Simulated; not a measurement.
# Pb2Br2F2, a composed functional: a self-consistent calculation at fixed positions

Program: an electronic-structure code (development build), plane waves with its own PAW datasets. The cell is strained, with displaced atoms. It was generated, and needn't be a real material.

## Input

Lengths are in Å, energies in eV and positions fractional. Keys for the starting density, mixing and convergence are left out.

```yaml
crystal:
  lattice:
    - [4.096588, 0.011077, 0.012778]
    - [0.011077, 4.015239, 0.05105]
    - [0.023203, 0.092696, 7.692261]
  atoms:
    - { symbol: Pb, position: [0.990361, 0.502675, 0.202665] }
    - { symbol: Pb, position: [0.497729, 0.008636, 0.829155] }
    - { symbol: Br, position: [0.001735, 0.529955, 0.639289] }
    - { symbol: Br, position: [0.520096, 0.046812, 0.331599] }
    - { symbol: F, position: [0.489808, 0.477704, 0.966508] }
    - { symbol: F, position: [0.999196, 0.997799, 0.980512] }
kpoints:
  mp_grid: { grid: [5, 5, 3], shift: [0.0, 0.0, 0.0] }
magnetization:
  spin_polarized: false
scf:
  occupations: { method: tetrahedron }
  lower_state_search: "off"
hamiltonian:
  pseudopotentials: { kind: paw }
  xc: { exchange: r2scan, correlation: pbesol }
basis:
  ecutwfc: 500
```

## Result

- Free energy: -31096.5927 eV per cell, -5182.7654 eV per atom (its zero depends on the PAW datasets)
- Valence electrons: 56
- k-points at the start of the run: 38
- Spin: not polarised

Electrons near each atom are the smooth valence density's integral over a sphere (radii in Å: Pb 1.40, Br 1.40, F 0.96). The spheres may overlap, only waves up to 11 Å⁻¹ are summed, and the values aren't ionic charges.

| Atom | Electrons |
|---|---|
| Pb 1 | 11.76 |
| Pb 2 | 11.88 |
| Br 3 | 6.15 |
| Br 4 | 6.17 |
| F 5 | 6.78 |
| F 6 | 6.75 |

Long-wave Fourier components of the smooth valence density, as its integral over the cell times exp(-iG·r), in electrons:

| h k l | d, Å | Re | Im |
|---|---|---|---|
| 0 0 1 | 7.690 | 15.8 | 0.80 |
| 1 0 0 | 4.096 | 0.05 | 0.58 |
| 0 1 0 | 4.014 | -0.08 | -1.55 |
| 0 0 2 | 3.845 | -4.04 | 5.86 |
| 1 0 1 | 3.625 | -1.00 | -10.7 |
| 1 0 -1 | 3.607 | -3.27 | 9.78 |
| 0 1 1 | 3.595 | 1.57 | 8.56 |
| 0 1 -1 | 3.523 | 3.13 | -10.1 |
| 1 1 0 | 2.875 | -8.62 | 2.82 |
| 1 -1 0 | 2.860 | -8.61 | -2.39 |
| 1 0 2 | 2.812 | -0.57 | -16.0 |
| 0 1 2 | 2.812 | 3.20 | 13.2 |
| 1 0 -2 | 2.795 | -0.84 | 14.4 |
| 0 1 -2 | 2.743 | -0.27 | -13.1 |

This state isn't known to be the ground state.
